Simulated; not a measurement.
# Lu6MoCl2, PBE: a self-consistent calculation at fixed positions

Program: an electronic-structure code (development build), plane waves with its own PAW datasets. The cell is a known structure type with other elements put in, at an estimated volume. It was generated, and needn't be a real material.

## Input

Lengths are in Å, energies in eV and positions fractional. Keys for the starting density, mixing and convergence are left out.

```yaml
crystal:
  lattice:
    - [3.966131, 6.869538, 0.0]
    - [-3.966131, 6.869538, 0.0]
    - [0.0, 0.0, 4.261529]
  atoms:
    - { symbol: Lu, position: [0.2407, 0.7593, 0.0] }
    - { symbol: Lu, position: [0.7593, 0.0, 0.0] }
    - { symbol: Lu, position: [0.0, 0.2407, 0.0] }
    - { symbol: Mo, position: [0.0, 0.0, 0.5] }
    - { symbol: Lu, position: [0.6041, 0.3959, 0.5] }
    - { symbol: Lu, position: [0.3959, 0.0, 0.5] }
    - { symbol: Lu, position: [0.0, 0.6041, 0.5] }
    - { symbol: Cl, position: [0.3333, 0.3334, 0.0] }
    - { symbol: Cl, position: [0.6667, 0.6666, 0.0] }
kpoints:
  mp_grid: { grid: [3, 3, 4], shift: [0.0, 0.0, 0.5] }
magnetization:
  spin_polarized: false
scf:
  occupations: { method: fermi_dirac, width: 0.014 }
  lower_state_search: "off"
hamiltonian:
  pseudopotentials: { kind: paw }
  xc: pbe
basis:
  ecutwfc: 420
```

## Result

- Free energy: -95511.9769 eV per cell, -10612.4419 eV per atom (its zero depends on the PAW datasets)
- Energy extrapolated to zero smearing: -95511.9734 eV per cell
- Valence electrons: 178
- k-points at the start of the run: 8
- Spin: not polarised

Electrons near each atom are the smooth valence density's integral over a sphere (radii in Å: Lu 1.40, Mo 1.40, Cl 1.28). The spheres may overlap, only waves up to 11 Å⁻¹ are summed, and the values aren't ionic charges.

| Atom | Electrons |
|---|---|
| Lu 1 | 22.95 |
| Lu 2 | 22.95 |
| Lu 3 | 22.95 |
| Mo 4 | 12.72 |
| Lu 5 | 22.76 |
| Lu 6 | 22.76 |
| Lu 7 | 22.76 |
| Cl 8 | 6.18 |
| Cl 9 | 6.18 |

Long-wave Fourier components of the smooth valence density, as its integral over the cell times exp(-iG·r), in electrons:

| h k l | d, Å | Re | Im |
|---|---|---|---|
| 0 1 0 | 6.870 | 18.7 | 0.00 |
| 1 0 0 | 6.870 | 18.7 | 0.00 |
| 1 1 0 | 6.870 | 18.7 | 0.00 |
| 0 0 1 | 4.261 | -0.48 | 0.00 |
| 1 -1 0 | 3.966 | -24.3 | -5.86 |
| 1 2 0 | 3.966 | -24.3 | -5.86 |
| 2 1 0 | 3.966 | -24.3 | 5.86 |
| 0 1 1 | 3.621 | 18.7 | 0.00 |
| 0 1 -1 | 3.621 | 18.7 | 0.00 |
| 1 0 1 | 3.621 | 18.7 | 0.00 |
| 1 0 -1 | 3.621 | 18.7 | 0.00 |
| 1 1 1 | 3.621 | 18.7 | 0.00 |
| 1 1 -1 | 3.621 | 18.7 | 0.00 |
| 0 2 0 | 3.435 | 14.3 | 0.00 |

This state isn't known to be the ground state.
